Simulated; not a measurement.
# Hf2Se4Cs4, B3LYP5: a self-consistent calculation at fixed positions

Program: an electronic-structure code (development build), plane waves with its own PAW datasets. The cell is a known structure type with other elements put in, then strained and with its atoms displaced. It was generated, and needn't be a real material.

## Input

Lengths are in Å, energies in eV and positions fractional. Keys for the starting density, mixing and convergence are left out.

```yaml
crystal:
  lattice:
    - [-0.003958, 0.005079, 6.67324]
    - [7.572746, -0.009109, -0.004494]
    - [3.779757, 7.107462, -3.333425]
  atoms:
    - { symbol: Hf, position: [0.249918, 0.001809, 0.001391] }
    - { symbol: Hf, position: [0.754416, 0.99786, 0.006844] }
    - { symbol: Se, position: [0.904778, 0.27457, 0.814718] }
    - { symbol: Se, position: [0.096991, 0.725787, 0.199916] }
    - { symbol: Se, position: [0.599278, 0.086356, 0.198387] }
    - { symbol: Se, position: [0.409386, 0.918314, 0.818279] }
    - { symbol: Cs, position: [0.133541, 0.203137, 0.291938] }
    - { symbol: Cs, position: [0.85235, 0.812248, 0.708447] }
    - { symbol: Cs, position: [0.34094, 0.49266, 0.703909] }
    - { symbol: Cs, position: [0.644844, 0.511998, 0.303327] }
kpoints:
  mp_grid: { grid: [2, 2, 2], shift: [0, 0, 0] }
magnetization:
  spin_polarized: false
scf:
  occupations: { method: fermi_dirac }
hamiltonian:
  pseudopotentials: { kind: paw }
  xc: b3lyp5
basis:
  ecutwfc: 420
```

## Result

The hybrid ran on the mesh above. Its free energy and density were then corrected to a 3×3×3 mesh, by adding the change that a BLYP run showed between the two meshes.

- Free energy: -76085.8343 eV per cell, -7608.5834 eV per atom (its zero depends on the PAW datasets)
- Valence electrons: 152
- k-points at the start of the run: 8
- Spin: not polarised

Electrons near each atom are the smooth valence density's integral over a sphere (radii in Å: Hf 1.40, Se 1.40, Cs 1.40). The spheres may overlap, only waves up to 11 Å⁻¹ are summed, and the values aren't ionic charges.

| Atom | Electrons |
|---|---|
| Hf 1 | 24.24 |
| Hf 2 | 24.26 |
| Se 3 | 15.28 |
| Se 4 | 15.27 |
| Se 5 | 15.24 |
| Se 6 | 15.30 |
| Cs 7 | 6.71 |
| Cs 8 | 6.72 |
| Cs 9 | 6.71 |
| Cs 10 | 6.72 |

Long-wave Fourier components of the smooth valence density, as its integral over the cell times exp(-iG·r), in electrons:

| h k l | d, Å | Re | Im |
|---|---|---|---|
| 0 0 1 | 7.114 | 61.2 | -2.21 |
| 0 1 0 | 6.692 | 59.2 | -0.35 |
| 0 1 1 | 6.678 | 59.8 | -1.60 |
| 1 0 0 | 6.045 | 1.29 | 0.54 |
| 1 0 -1 | 6.038 | -0.51 | 0.18 |
| 1 -1 -1 | 5.010 | 0.38 | -0.06 |
| 1 1 0 | 5.004 | 0.34 | 0.62 |
| 1 -1 0 | 4.101 | -27.6 | 1.59 |
| 1 1 -1 | 4.094 | -29.0 | -0.67 |
| 1 1 1 | 4.092 | 28.2 | -3.08 |
| 1 -1 -2 | 4.091 | 27.7 | 2.30 |
| 0 1 -1 | 4.024 | 45.9 | 0.38 |
| 0 1 2 | 4.015 | 44.4 | -1.43 |
| 1 0 1 | 3.869 | 1.06 | -0.34 |

This state isn't known to be the ground state.
